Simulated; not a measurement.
# Cs2Lu2Cd2Te6, RPBE with spin-orbit coupling: a self-consistent calculation at fixed positions

Program: an electronic-structure code (development build), plane waves with its own PAW datasets. The cell is a known structure type with other elements put in, then strained and with its atoms displaced. It was generated, and needn't be a real material.

## Input

Lengths are in Å, energies in eV and positions fractional. Keys for the starting density, mixing and convergence are left out.

```yaml
crystal:
  lattice:
    - [4.387213, 0.013283, -0.017592]
    - [2.169363, -8.099621, 0.018915]
    - [0.04604, 0.039733, -11.758678]
  atoms:
    - { symbol: Cs, position: [0.25549, 0.492549, 0.74968] }
    - { symbol: Cs, position: [0.725522, 0.514239, 0.258998] }
    - { symbol: Lu, position: [0.031713, 0.002214, 0.502672] }
    - { symbol: Lu, position: [0.001161, 0.995009, 0.001706] }
    - { symbol: Cd, position: [0.461881, 0.072662, 0.244262] }
    - { symbol: Cd, position: [0.56458, 0.915237, 0.752521] }
    - { symbol: Te, position: [0.04577, 0.877553, 0.253908] }
    - { symbol: Te, position: [0.931995, 0.127261, 0.749991] }
    - { symbol: Te, position: [0.36933, 0.260304, 0.446902] }
    - { symbol: Te, position: [0.597372, 0.743945, 0.94589] }
    - { symbol: Te, position: [0.622112, 0.754637, 0.547271] }
    - { symbol: Te, position: [0.362915, 0.253241, 0.049401] }
kpoints:
  mp_grid: { grid: [4, 3, 2], shift: [0.5, 0.5, 0.5] }
magnetization:
  noncollinear: true
  spin_orbit: true
scf:
  occupations: { method: fermi_dirac, width: 0.0237 }
hamiltonian:
  pseudopotentials: { kind: paw_fr }
  xc: rpbe
basis:
  ecutwfc: 420
```

## Result

- Free energy: -99384.6254 eV per cell, -8282.0521 eV per atom (its zero depends on the PAW datasets)
- Energy extrapolated to zero smearing: -99384.6254 eV per cell
- Valence electrons: 204
- k-points at the start of the run: 12
- Spin: spinor wavefunctions, with every site's spin moment under 0.01 μB

Electrons near each atom are the smooth valence density's integral over a sphere (radii in Å: Cs 1.40, Lu 1.40, Cd 1.40, Te 1.40). The spheres may overlap, only waves up to 11 Å⁻¹ are summed, and the values aren't ionic charges.

| Atom | Electrons |
|---|---|
| Cs 1 | 6.72 |
| Cs 2 | 6.71 |
| Lu 3 | 22.75 |
| Lu 4 | 22.72 |
| Cd 5 | 18.87 |
| Cd 6 | 18.87 |
| Te 7 | 14.29 |
| Te 8 | 14.26 |
| Te 9 | 14.21 |
| Te 10 | 14.24 |
| Te 11 | 14.24 |
| Te 12 | 14.21 |

Long-wave Fourier components of the smooth valence density, as its integral over the cell times exp(-iG·r), in electrons:

| h k l | d, Å | Re | Im |
|---|---|---|---|
| 0 0 1 | 11.758 | 0.04 | 0.07 |
| 0 1 0 | 8.106 | 84.1 | 1.63 |
| 0 1 -1 | 6.695 | 14.8 | 0.78 |
| 0 1 1 | 6.653 | -13.5 | -0.20 |
| 0 0 2 | 5.879 | 12.6 | 0.91 |
| 0 1 -2 | 4.774 | 6.17 | 2.18 |
| 0 1 2 | 4.744 | 2.76 | -3.43 |
| 1 0 0 | 4.241 | -3.70 | -2.78 |
| 1 1 0 | 4.228 | -2.24 | -2.90 |
| 0 2 0 | 4.053 | 19.3 | 3.37 |
| 1 0 1 | 4.002 | -20.1 | 1.95 |
| 1 1 1 | 3.986 | 17.2 | 3.56 |
| 1 0 -1 | 3.978 | 17.5 | 1.57 |
| 1 1 -1 | 3.971 | -15.9 | 2.02 |

This state isn't known to be the ground state.
